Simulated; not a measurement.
# BPd3Nd, PBE +U: a self-consistent calculation at fixed positions

Program: an electronic-structure code (development build), plane waves with its own PAW datasets. The cell matches entry 1511260 of the Crystallography Open Database, at 0.994 times its volume per atom.

## Input

Lengths are in Å, energies in eV and positions fractional. Keys for the starting density, mixing and convergence are left out.

```yaml
crystal:
  lattice:
    - [4.17855215, 0.0, 0.0]
    - [0.0, 4.17855215, 0.0]
    - [0.0, 0.0, 4.17855215]
  atoms:
    - { symbol: B, position: [0.5, 0.5, 0.5] }
    - { symbol: Pd, position: [0.0, 0.5, 0.5], spin: 1.0 }
    - { symbol: Pd, position: [0.5, 0.0, 0.5], spin: 1.0 }
    - { symbol: Pd, position: [0.5, 0.5, 0.0], spin: 1.0 }
    - { symbol: Nd, position: [0.0, 0.0, 0.0], spin: 3.0 }
kpoints:
  mp_grid: { grid: [4, 4, 4], shift: [0.5, 0.5, 0.5] }
magnetization:
  spin_polarized: true
scf:
  occupations: { method: gaussian, width: 0.0549 }
hamiltonian:
  pseudopotentials: { kind: paw }
  xc: pbe
  hubbard:
    projectors: all-electron-ortho-atomic
    sites:
      - { species: Nd, l: f, u_eff: 4.95 }
      - { species: Pd, l: d, u_eff: 2.19 }
basis:
  ecutwfc: 420
```

## Result

- Free energy: -28404.3798 eV per cell, -5680.8760 eV per atom (its zero depends on the PAW datasets)
- Energy extrapolated to zero smearing: -28404.3751 eV per cell
- Valence electrons: 71
- k-points at the start of the run: 32 (the crystal's symmetry wasn't imposed)
- Spin: collinear
- Total spin moment of the cell: about 3.7 μB

Electrons near each atom are the smooth valence density's integral over a sphere (radii in Å: B 1.15, Pd 1.40, Nd 1.40). The spheres may overlap, only waves up to 11 Å⁻¹ are summed, and the values aren't ionic charges. The spin moments are the program's own, from other spheres that don't overlap.

| Atom | Electrons | Spin moment, μB |
|---|---|---|
| B 1 | 3.35 | 0.08 |
| Pd 2 | 17.72 | 0.09 |
| Pd 3 | 17.72 | 0.09 |
| Pd 4 | 17.72 | 0.09 |
| Nd 5 | 11.57 | 3.05 |

Long-wave Fourier components of the smooth valence density, as its integral over the cell times exp(-iG·r), in electrons:

| h k l | d, Å | Re | Im |
|---|---|---|---|
| 0 0 1 | 4.179 | -7.20 | 0.00 |
| 0 1 0 | 4.179 | -7.20 | 0.00 |
| 1 0 0 | 4.179 | -7.20 | 0.00 |
| 0 1 1 | 2.955 | -3.89 | 0.00 |
| 0 1 -1 | 2.955 | -3.89 | 0.00 |
| 1 0 1 | 2.955 | -3.89 | 0.00 |
| 1 0 -1 | 2.955 | -3.89 | 0.00 |
| 1 1 0 | 2.955 | -3.89 | 0.00 |
| 1 -1 0 | 2.955 | -3.89 | 0.00 |
| 1 1 1 | 2.413 | 32.2 | 0.00 |
| 1 1 -1 | 2.413 | 32.2 | 0.00 |
| 1 -1 1 | 2.413 | 32.2 | 0.00 |
| 1 -1 -1 | 2.413 | 32.2 | 0.00 |
| 0 0 2 | 2.089 | 27.6 | 0.00 |

This state isn't known to be the ground state. An open f shell has many self-consistent states, and a run often ends in a higher one.
